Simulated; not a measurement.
# BeK4As2Sr, r2SCAN: a self-consistent calculation at fixed positions

Program: an electronic-structure code (development build), plane waves with its own PAW datasets. The cell is a crystal's, with a point defect. It was generated, and needn't be a real material.

## Input

Lengths are in Å, energies in eV and positions fractional. Keys for the starting density, mixing and convergence are left out.

```yaml
crystal:
  lattice:
    - [3.06032, 5.22823, 0.064146]
    - [-2.854751, 5.109545, 0.222314]
    - [-0.307972, -3.195542, 9.242978]
  atoms:
    - { symbol: Be, position: [0.004065, 0.001381, 0.998291] }
    - { symbol: K, position: [0.377929, 0.381527, 0.128758] }
    - { symbol: K, position: [0.623801, 0.630398, 0.870903] }
    - { symbol: As, position: [0.076379, 0.089772, 0.243574] }
    - { symbol: As, position: [0.923045, 0.909881, 0.759652] }
    - { symbol: K, position: [0.206963, 0.208986, 0.622404] }
    - { symbol: K, position: [0.800016, 0.787729, 0.375418] }
    - { symbol: Sr, position: [0.526768, 0.619361, 0.520419] }
kpoints:
  mp_grid: { grid: [4, 4, 2], shift: [0.5, 0.0, 0.0] }
magnetization:
  spin_polarized: false
scf:
  occupations: { method: fermi_dirac, width: 0.1378 }
  lower_state_search: "off"
hamiltonian:
  pseudopotentials: { kind: paw }
  xc: r2scan
basis:
  ecutwfc: 500
```

## Result

- Free energy: -19548.1570 eV per cell, -2443.5196 eV per atom (its zero depends on the PAW datasets)
- Energy extrapolated to zero smearing: -19548.0476 eV per cell
- Valence electrons: 78
- k-points at the start of the run: 16
- Spin: not polarised

Electrons near each atom are the smooth valence density's integral over a sphere (radii in Å: Be 1.31, K 1.40, As 1.40, Sr 1.40). The spheres may overlap, only waves up to 11 Å⁻¹ are summed, and the values aren't ionic charges.

| Atom | Electrons |
|---|---|
| Be 1 | 1.60 |
| K 2 | 7.83 |
| K 3 | 7.84 |
| As 4 | 13.93 |
| As 5 | 13.95 |
| K 6 | 7.87 |
| K 7 | 7.86 |
| Sr 8 | 8.00 |

Long-wave Fourier components of the smooth valence density, as its integral over the cell times exp(-iG·r), in electrons:

| h k l | d, Å | Re | Im |
|---|---|---|---|
| 0 0 1 | 9.318 | -6.07 | 1.04 |
| 1 0 0 | 5.114 | 11.5 | 1.13 |
| 1 1 -1 | 5.024 | 13.1 | 5.54 |
| 0 1 0 | 5.020 | 11.6 | 5.15 |
| 1 1 0 | 4.931 | 6.90 | -5.26 |
| 1 0 -1 | 4.922 | 9.46 | 0.18 |
| 0 0 2 | 4.659 | -18.1 | -1.16 |
| 0 1 -1 | 4.630 | 10.1 | -3.73 |
| 0 1 1 | 4.235 | -13.4 | -4.08 |
| 1 0 1 | 4.144 | -9.98 | -1.76 |
| 1 1 -2 | 4.044 | -10.4 | -3.54 |
| 1 1 1 | 3.902 | -1.07 | 4.74 |
| 1 0 -2 | 3.853 | -3.94 | -1.48 |
| 0 1 -2 | 3.612 | -2.03 | 1.81 |

This state isn't known to be the ground state.
